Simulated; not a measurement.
# C4K2Cu2, r2SCAN: a self-consistent calculation at fixed positions

Program: an electronic-structure code (development build), plane waves with its own PAW datasets. The cell is strained, with displaced atoms. It was generated, and needn't be a real material.

## Input

Lengths are in Å, energies in eV and positions fractional. Keys for the starting density, mixing and convergence are left out.

```yaml
crystal:
  lattice:
    - [4.937012, -0.005944, -0.029028]
    - [-0.005944, 4.903547, -0.025366]
    - [-0.04498, -0.039305, 7.696202]
  atoms:
    - { symbol: C, position: [0.135543, 0.509519, 0.509072] }
    - { symbol: C, position: [0.516441, 0.125186, 0.992934] }
    - { symbol: C, position: [0.87579, 0.501839, 0.51451] }
    - { symbol: C, position: [0.492214, 0.885356, 0.987803] }
    - { symbol: K, position: [0.005795, 0.02445, 0.255777] }
    - { symbol: K, position: [0.967684, 0.039139, 0.754762] }
    - { symbol: Cu, position: [0.479929, 0.508288, 0.989461] }
    - { symbol: Cu, position: [0.506822, 0.504412, 0.484939] }
kpoints:
  mp_grid: { grid: [4, 4, 3], shift: [0.0, 0.5, 0.5] }
magnetization:
  spin_polarized: false
scf:
  occupations: { method: methfessel_paxton, width: 0.0144 }
  lower_state_search: "off"
hamiltonian:
  pseudopotentials: { kind: paw }
  xc: r2scan
basis:
  ecutwfc: 500
```

## Result

- Free energy: -17351.7602 eV per cell, -2168.9700 eV per atom (its zero depends on the PAW datasets)
- Energy extrapolated to zero smearing: -17351.7602 eV per cell
- Valence electrons: 72
- k-points at the start of the run: 24
- Spin: not polarised

Electrons near each atom are the smooth valence density's integral over a sphere (radii in Å: C 1.06, K 1.40, Cu 1.40). The spheres may overlap, only waves up to 11 Å⁻¹ are summed, and the values aren't ionic charges.

| Atom | Electrons |
|---|---|
| C 1 | 4.23 |
| C 2 | 4.48 |
| C 3 | 4.26 |
| C 4 | 4.49 |
| K 5 | 7.78 |
| K 6 | 7.81 |
| Cu 7 | 18.89 |
| Cu 8 | 18.98 |

Long-wave Fourier components of the smooth valence density, as the integral over the cell of the density times exp(-iG·r), in electrons:

| h k l | d, Å | Re | Im |
|---|---|---|---|
| 0 0 1 | 7.696 | 0.02 | 0.53 |
| 1 0 0 | 4.937 | -22.4 | -0.24 |
| 0 1 0 | 4.903 | -22.3 | -1.30 |
| 1 0 -1 | 4.178 | -9.10 | -2.65 |
| 0 1 -1 | 4.155 | 10.2 | -0.16 |
| 1 0 1 | 4.133 | -11.8 | -2.09 |
| 0 1 1 | 4.116 | 11.1 | 0.20 |
| 0 0 2 | 3.848 | 31.1 | 5.75 |
| 1 -1 0 | 3.483 | 33.4 | 5.59 |
| 1 1 0 | 3.475 | 34.8 | -0.80 |
| 1 1 -1 | 3.185 | 0.78 | 2.92 |
| 1 -1 -1 | 3.175 | 1.18 | 4.27 |
| 1 -1 1 | 3.172 | -2.55 | 1.46 |
| 1 1 1 | 3.148 | -0.92 | 1.38 |

This state isn't known to be the ground state.
